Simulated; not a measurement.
# Bi2Cd2Br2S3Se, a composed functional: a self-consistent calculation at fixed positions

Program: an electronic-structure code (development build), plane waves with its own PAW datasets. The cell is a crystal's, with a point defect. It was generated, and needn't be a real material.

## Input

Lengths are in Å, energies in eV and positions fractional. Keys for the starting density, mixing and convergence are left out.

```yaml
crystal:
  lattice:
    - [0.013633, 3.953834, 0.003941]
    - [6.400849, -1.954869, 0.006555]
    - [0.16415, -0.008804, -9.45076]
  atoms:
    - { symbol: Bi, position: [0.302154, 0.56726, 0.286372] }
    - { symbol: Bi, position: [0.721761, 0.421143, 0.695562] }
    - { symbol: Cd, position: [0.982859, 0.99091, 0.49912] }
    - { symbol: Cd, position: [0.000407, 0.996251, 0.005538] }
    - { symbol: Br, position: [0.621016, 0.288179, 0.07918] }
    - { symbol: Br, position: [0.386411, 0.736523, 0.90958] }
    - { symbol: S, position: [0.913637, 0.847528, 0.256678] }
    - { symbol: S, position: [0.081478, 0.138026, 0.747622] }
    - { symbol: Se, position: [0.375386, 0.730823, 0.557589] }
    - { symbol: S, position: [0.641677, 0.302114, 0.444739] }
kpoints:
  mp_grid: { grid: [5, 3, 2], shift: [0.5, 0.0, 0.0] }
magnetization:
  spin_polarized: false
scf:
  occupations: { method: fermi_dirac, width: 0.0558 }
  lower_state_search: "off"
hamiltonian:
  pseudopotentials: { kind: paw }
  xc: { exchange: pbe, correlation: pbe }
basis:
  ecutwfc: 420
```

## Result

- Free energy: -55048.5341 eV per cell, -5504.8534 eV per atom (its zero depends on the PAW datasets)
- Energy extrapolated to zero smearing: -55048.5341 eV per cell
- Valence electrons: 118
- k-points at the start of the run: 16
- Spin: not polarised

Electrons near each atom are the smooth valence density's integral over a sphere (radii in Å: Bi 1.40, Cd 1.40, Br 1.40, S 1.32, Se 1.40). The spheres may overlap, only waves up to 11 Å⁻¹ are summed, and the values aren't ionic charges.

| Atom | Electrons |
|---|---|
| Bi 1 | 12.66 |
| Bi 2 | 12.71 |
| Cd 3 | 18.81 |
| Cd 4 | 18.68 |
| Br 5 | 6.09 |
| Br 6 | 6.10 |
| S 7 | 5.39 |
| S 8 | 5.34 |
| Se 9 | 15.10 |
| S 10 | 5.33 |

Long-wave Fourier components of the smooth valence density, as its integral over the cell times exp(-iG·r), in electrons:

| h k l | d, Å | Re | Im |
|---|---|---|---|
| 0 0 1 | 9.451 | -16.6 | 2.74 |
| 0 1 0 | 6.407 | 14.3 | 10.7 |
| 0 1 1 | 5.343 | 12.8 | -8.20 |
| 0 1 -1 | 5.264 | 1.64 | -9.40 |
| 0 0 2 | 4.726 | 24.4 | -8.65 |
| 0 1 2 | 3.832 | 36.4 | 8.67 |
| 1 0 0 | 3.785 | 14.9 | -3.72 |
| 0 1 -2 | 3.774 | 39.3 | 5.83 |
| 1 -1 0 | 3.771 | 19.3 | 7.08 |
| 1 0 1 | 3.518 | -0.77 | 1.22 |
| 1 0 -1 | 3.511 | 13.3 | 4.65 |
| 1 -1 -1 | 3.510 | -0.93 | -2.10 |
| 1 -1 1 | 3.494 | 13.0 | -11.3 |
| 0 2 0 | 3.203 | 17.2 | 2.89 |

This state isn't known to be the ground state.
